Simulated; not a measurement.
# Li2Ta2O6, r2SCAN: a self-consistent calculation at fixed positions

Program: an electronic-structure code (development build), plane waves with its own PAW datasets. The cell is a slab in vacuum. It was generated, and needn't be a real material.

## Input

Lengths are in Å, energies in eV and positions fractional. Keys for the starting density, mixing and convergence are left out.

```yaml
crystal:
  lattice:
    - [5.260577, 0.0, 0.0]
    - [-2.634775, 4.790078, 0.0]
    - [0.0, 0.0, 16.926144]
  atoms:
    - { symbol: Li, position: [0.536735, 0.641992, 0.179052] }
    - { symbol: Li, position: [0.860824, 0.294786, 0.058966] }
    - { symbol: Ta, position: [0.166094, 0.846475, 0.10872] }
    - { symbol: Ta, position: [0.836581, 0.249742, 0.232888] }
    - { symbol: O, position: [0.553241, 0.062919, 0.13758] }
    - { symbol: O, position: [0.196073, 0.14591, 0.035072] }
    - { symbol: O, position: [0.975217, 0.94904, 0.207559] }
    - { symbol: O, position: [0.136104, 0.520253, 0.162539] }
    - { symbol: O, position: [0.722285, 0.603936, 0.084371] }
    - { symbol: O, position: [0.238189, 0.659853, 0.016461] }
kpoints:
  mp_grid: { grid: [4, 4, 1], shift: [0.5, 0.5, 0.0] }
magnetization:
  spin_polarized: false
scf:
  occupations: { method: fermi_dirac }
  lower_state_search: "off"
hamiltonian:
  pseudopotentials: { kind: paw }
  xc: r2scan
basis:
  ecutwfc: 500
```

## Result

- Free energy: -23707.4491 eV per cell, -2370.7449 eV per atom (its zero depends on the PAW datasets)
- Energy extrapolated to zero smearing: -23707.3155 eV per cell
- Valence electrons: 68
- k-points at the start of the run: 8
- Spin: not polarised

Electrons near each atom are the smooth valence density's integral over a sphere (radii in Å: Li 1.40, Ta 1.40, O 0.95). The spheres may overlap, only waves up to 11 Å⁻¹ are summed, and the values aren't ionic charges.

| Atom | Electrons |
|---|---|
| Li 1 | 3.33 |
| Li 2 | 2.95 |
| Ta 3 | 11.89 |
| Ta 4 | 10.98 |
| O 5 | 5.79 |
| O 6 | 5.46 |
| O 7 | 5.60 |
| O 8 | 5.81 |
| O 9 | 5.54 |
| O 10 | 5.46 |

Long-wave Fourier components of the smooth valence density, as its integral over the cell times exp(-iG·r), in electrons:

| h k l | d, Å | Re | Im |
|---|---|---|---|
| 0 0 1 | 16.926 | 40.7 | -44.3 |
| 0 0 2 | 8.463 | -3.09 | -40.4 |
| 0 0 3 | 5.642 | -13.9 | -11.4 |
| 0 1 0 | 4.790 | 4.05 | 1.93 |
| 1 -1 0 | 4.613 | -11.4 | -1.87 |
| 1 0 0 | 4.609 | 13.6 | -4.39 |
| 0 1 1 | 4.609 | -0.49 | 2.11 |
| 0 1 -1 | 4.609 | 2.87 | 10.6 |
| 1 -1 1 | 4.451 | -4.29 | 3.61 |
| 1 -1 -1 | 4.451 | -6.05 | -13.9 |
| 1 0 1 | 4.447 | 9.21 | -20.1 |
| 1 0 -1 | 4.447 | 2.01 | 0.50 |
| 0 0 4 | 4.231 | -0.76 | 0.09 |
| 0 1 2 | 4.169 | 3.04 | 4.86 |

This state isn't known to be the ground state.
